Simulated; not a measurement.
# ZrF6Cs2, r2SCAN: a self-consistent calculation at fixed positions

Program: an electronic-structure code (development build), plane waves with its own PAW datasets. The cell is strained, with displaced atoms. It was generated, and needn't be a real material.

## Input

Lengths are in Å, energies in eV and positions fractional. Keys for the starting density, mixing and convergence are left out.

```yaml
crystal:
  lattice:
    - [3.233158, 5.211872, -0.037267]
    - [-3.127212, 5.150704, -0.250856]
    - [0.16694, -0.130016, 4.969156]
  atoms:
    - { symbol: Zr, position: [0.002761, 0.98929, 0.985376] }
    - { symbol: F, position: [0.160656, 0.673711, 0.207232] }
    - { symbol: F, position: [0.163998, 0.166907, 0.204097] }
    - { symbol: F, position: [0.684097, 0.161715, 0.194432] }
    - { symbol: F, position: [0.840208, 0.319933, 0.800298] }
    - { symbol: F, position: [0.328366, 0.833898, 0.800692] }
    - { symbol: F, position: [0.845723, 0.83512, 0.787256] }
    - { symbol: Cs, position: [0.327345, 0.325108, 0.682804] }
    - { symbol: Cs, position: [0.671117, 0.676004, 0.300628] }
kpoints:
  mp_grid: { grid: [4, 4, 4], shift: [0.5, 0.5, 0.5] }
magnetization:
  spin_polarized: false
scf:
  occupations: { method: fermi_dirac }
  lower_state_search: "off"
hamiltonian:
  pseudopotentials: { kind: paw }
  xc: r2scan
basis:
  ecutwfc: 500
```

## Result

- Free energy: -20440.4840 eV per cell, -2271.1649 eV per atom (its zero depends on the PAW datasets)
- Energy extrapolated to zero smearing: -20440.4840 eV per cell
- Valence electrons: 72
- k-points at the start of the run: 32
- Spin: not polarised

Electrons near each atom are the smooth valence density's integral over a sphere (radii in Å: Zr 1.40, F 0.96, Cs 1.40). The spheres may overlap, only waves up to 11 Å⁻¹ are summed, and the values aren't ionic charges.

| Atom | Electrons |
|---|---|
| Zr 1 | 10.70 |
| F 2 | 6.74 |
| F 3 | 6.77 |
| F 4 | 6.77 |
| F 5 | 6.74 |
| F 6 | 6.77 |
| F 7 | 6.83 |
| Cs 8 | 6.71 |
| Cs 9 | 6.71 |

Long-wave Fourier components of the smooth valence density, as its integral over the cell times exp(-iG·r), in electrons:

| h k l | d, Å | Re | Im |
|---|---|---|---|
| 1 0 0 | 5.467 | 11.6 | -0.23 |
| 0 1 0 | 5.358 | 10.9 | 0.49 |
| 1 1 0 | 5.175 | 9.93 | 0.54 |
| 0 0 1 | 4.955 | 15.8 | 0.55 |
| 0 1 -1 | 3.804 | 13.0 | -0.77 |
| 1 0 1 | 3.726 | 8.01 | 1.00 |
| 1 1 -1 | 3.681 | 8.66 | -1.33 |
| 1 0 -1 | 3.619 | 12.6 | -0.26 |
| 0 1 1 | 3.492 | 7.17 | 0.97 |
| 1 1 1 | 3.485 | 13.7 | 0.67 |
| 1 -1 0 | 3.174 | 1.44 | 0.13 |
| 2 1 0 | 3.060 | 1.09 | 1.86 |
| 1 2 0 | 3.003 | 0.67 | 0.60 |
| 1 -1 1 | 2.759 | 0.14 | 0.22 |

This state isn't known to be the ground state.
